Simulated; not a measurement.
# InLi2Au, r2SCAN: a self-consistent calculation at fixed positions

Program: an electronic-structure code (development build), plane waves with its own PAW datasets. The cell is disordered. It was generated, and needn't be a real material.

## Input

Lengths are in Å, energies in eV and positions fractional. Keys for the starting density, mixing and convergence are left out.

```yaml
crystal:
  lattice:
    - [5.020985, 0.646745, -0.57595]
    - [0.672962, 3.771156, 0.824892]
    - [0.08107, -0.59921, 4.019318]
  atoms:
    - { symbol: In, position: [0.36153, 0.34927, 0.68994] }
    - { symbol: Li, position: [0.973298, 0.974266, 0.444947] }
    - { symbol: Au, position: [0.490976, 0.835167, 0.24451] }
    - { symbol: Li, position: [0.863577, 0.433658, 0.904456] }
kpoints:
  mp_grid: { grid: [4, 5, 5], shift: [0.0, 0.0, 0.5] }
magnetization:
  spin_polarized: false
scf:
  occupations: { method: cold, width: 0.0102 }
  lower_state_search: "off"
hamiltonian:
  pseudopotentials: { kind: paw }
  xc: r2scan
basis:
  ecutwfc: 500
```

## Result

- Free energy: -19186.5203 eV per cell, -4796.6301 eV per atom (its zero depends on the PAW datasets)
- Energy extrapolated to zero smearing: -19186.5204 eV per cell
- Valence electrons: 38
- k-points at the start of the run: 51
- Spin: not polarised

Electrons near each atom are the smooth valence density's integral over a sphere (radii in Å: In 1.40, Li 1.40, Au 1.40). The spheres may overlap, only waves up to 11 Å⁻¹ are summed, and the values aren't ionic charges.

| Atom | Electrons |
|---|---|
| In 1 | 11.51 |
| Li 2 | 2.66 |
| Au 3 | 17.87 |
| Li 4 | 2.66 |

Long-wave Fourier components of the smooth valence density, as its integral over the cell times exp(-iG·r), in electrons:

| h k l | d, Å | Re | Im |
|---|---|---|---|
| 1 0 0 | 4.864 | -18.5 | -6.61 |
| 0 0 1 | 4.018 | -3.25 | -5.22 |
| 0 1 0 | 3.755 | 1.92 | 4.17 |
| 1 1 0 | 3.476 | -6.93 | -4.71 |
| 1 0 -1 | 3.325 | -3.72 | -4.73 |
| 1 0 1 | 2.911 | 4.54 | 9.96 |
| 0 1 1 | 2.898 | 14.6 | -9.67 |
| 1 -1 0 | 2.639 | 1.02 | 7.33 |
| 1 1 -1 | 2.629 | 12.5 | -6.88 |
| 1 1 1 | 2.628 | -15.4 | -2.14 |
| 0 1 -1 | 2.612 | -15.4 | 11.7 |
| 2 0 0 | 2.432 | 9.49 | 9.06 |
| 1 -1 -1 | 2.370 | -13.3 | -9.34 |
| 2 1 0 | 2.363 | 11.2 | 5.05 |

This state isn't known to be the ground state.
